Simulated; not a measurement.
# F2S2Ho2, revPBE: a self-consistent calculation at fixed positions

Program: an electronic-structure code (development build), plane waves with its own PAW datasets. The cell matches entry 1532171 of the Crystallography Open Database, at 1.032 times its volume per atom.

## Input

Lengths are in Å, energies in eV and positions fractional. Keys for the starting density, mixing and convergence are left out.

```yaml
crystal:
  lattice:
    - [3.80454, 0.0, 0.0]
    - [0.0, 3.80454, 0.0]
    - [0.0, 0.0, 6.891181]
  atoms:
    - { symbol: F, position: [0.75, 0.25, 0.0] }
    - { symbol: F, position: [0.25, 0.75, 0.0] }
    - { symbol: S, position: [0.25, 0.25, 0.6448] }
    - { symbol: S, position: [0.75, 0.75, 0.3552] }
    - { symbol: Ho, position: [0.25, 0.25, 0.22861] }
    - { symbol: Ho, position: [0.75, 0.75, 0.77139] }
kpoints:
  mp_grid: { grid: [5, 5, 3], shift: [0.5, 0.5, 0.5] }
magnetization:
  spin_polarized: false
scf:
  occupations: { method: methfessel_paxton, width: 0.0285 }
  lower_state_search: "off"
hamiltonian:
  pseudopotentials: { kind: paw }
  xc: revpbe
basis:
  ecutwfc: 420
```

## Result

- Free energy: -26088.4568 eV per cell, -4348.0761 eV per atom (its zero depends on the PAW datasets)
- Energy extrapolated to zero smearing: -26088.4568 eV per cell
- Valence electrons: 68
- k-points at the start of the run: 12
- Spin: not polarised

Electrons near each atom are the smooth valence density's integral over a sphere (radii in Å: F 0.96, S 1.32, Ho 1.40). The spheres may overlap, only waves up to 11 Å⁻¹ are summed, and the values aren't ionic charges.

| Atom | Electrons |
|---|---|
| F 1 | 6.73 |
| F 2 | 6.73 |
| S 3 | 5.36 |
| S 4 | 5.36 |
| Ho 5 | 18.83 |
| Ho 6 | 18.83 |

Long-wave Fourier components of the smooth valence density, as its integral over the cell times exp(-iG·r), in electrons:

| h k l | d, Å | Re | Im |
|---|---|---|---|
| 0 0 1 | 6.891 | 12.0 | 0.00 |
| 0 0 2 | 3.446 | -18.4 | 0.00 |
| 0 1 1 | 3.331 | -23.7 | 0.00 |
| 0 1 -1 | 3.331 | 23.7 | 0.00 |
| 1 0 1 | 3.331 | -23.7 | 0.00 |
| 1 0 -1 | 3.331 | 23.7 | 0.00 |
| 1 1 0 | 2.690 | -19.0 | 0.00 |
| 1 -1 0 | 2.690 | 19.0 | 0.00 |
| 0 1 2 | 2.554 | -9.99 | 0.00 |
| 0 1 -2 | 2.554 | 9.99 | 0.00 |
| 1 0 2 | 2.554 | -9.99 | 0.00 |
| 1 0 -2 | 2.554 | 9.99 | 0.00 |
| 1 1 1 | 2.506 | 8.90 | 0.00 |
| 1 1 -1 | 2.506 | 8.90 | 0.00 |

This state isn't known to be the ground state.
